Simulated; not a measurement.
# RbCd4Sb3, a composed functional: a self-consistent calculation at fixed positions

Program: an electronic-structure code (development build), plane waves with its own PAW datasets. The cell is a known structure type with other elements put in, at an estimated volume. It was generated, and needn't be a real material.

## Input

Lengths are in Å, energies in eV and positions fractional. Keys for the starting density, mixing and convergence are left out.

```yaml
crystal:
  lattice:
    - [4.596489, 0.0, 0.0]
    - [-2.298244, 3.980679, 0.0]
    - [-2.298244, 1.326893, 12.649106]
  atoms:
    - { symbol: Rb, position: [0.5, 0.5, 0.5] }
    - { symbol: Cd, position: [0.08647, 0.91353, 0.25941] }
    - { symbol: Cd, position: [0.91353, 0.08647, 0.74059] }
    - { symbol: Cd, position: [0.30242, 0.69758, 0.90726] }
    - { symbol: Cd, position: [0.69758, 0.30242, 0.09274] }
    - { symbol: Sb, position: [0.231, 0.769, 0.693] }
    - { symbol: Sb, position: [0.769, 0.231, 0.307] }
    - { symbol: Sb, position: [0.0, 0.0, 0.0] }
kpoints:
  mp_grid: { grid: [5, 5, 2], shift: [0.5, 0.5, 0.5] }
magnetization:
  spin_polarized: false
scf:
  occupations: { method: fermi_dirac, width: 0.1447 }
  lower_state_search: "off"
hamiltonian:
  pseudopotentials: { kind: paw }
  xc: { exchange: r2scan, correlation: pbesol }
basis:
  ecutwfc: 500
```

## Result

- Free energy: -55919.6991 eV per cell, -6989.9624 eV per atom (its zero depends on the PAW datasets)
- Energy extrapolated to zero smearing: -55919.6863 eV per cell
- Valence electrons: 134
- k-points at the start of the run: 15
- Spin: not polarised

Electrons near each atom are the smooth valence density's integral over a sphere (radii in Å: Rb 1.40, Cd 1.40, Sb 1.40). The spheres may overlap, only waves up to 11 Å⁻¹ are summed, and the values aren't ionic charges.

| Atom | Electrons |
|---|---|
| Rb 1 | 7.49 |
| Cd 2 | 18.82 |
| Cd 3 | 18.82 |
| Cd 4 | 18.74 |
| Cd 5 | 18.74 |
| Sb 6 | 13.33 |
| Sb 7 | 13.33 |
| Sb 8 | 13.26 |

Long-wave Fourier components of the smooth valence density, as its integral over the cell times exp(-iG·r), in electrons:

| h k l | d, Å | Re | Im |
|---|---|---|---|
| 0 0 1 | 12.649 | 26.0 | 0.00 |
| 0 0 2 | 6.325 | -21.2 | 0.00 |
| 0 0 3 | 4.216 | 25.4 | 0.00 |
| 1 0 0 | 3.959 | 24.6 | 0.00 |
| 0 1 0 | 3.959 | 24.6 | 0.00 |
| 1 -1 -1 | 3.959 | 24.6 | 0.00 |
| 1 0 -1 | 3.896 | -14.8 | 0.00 |
| 0 1 1 | 3.896 | -14.8 | 0.00 |
| 1 -1 0 | 3.896 | -14.8 | 0.00 |
| 1 0 1 | 3.671 | 24.5 | 0.00 |
| 1 -1 -2 | 3.671 | 24.5 | 0.00 |
| 0 1 -1 | 3.671 | 24.5 | 0.00 |
| 1 0 -2 | 3.525 | -40.0 | 0.00 |
| 1 -1 1 | 3.525 | -40.0 | 0.00 |

This state isn't known to be the ground state.
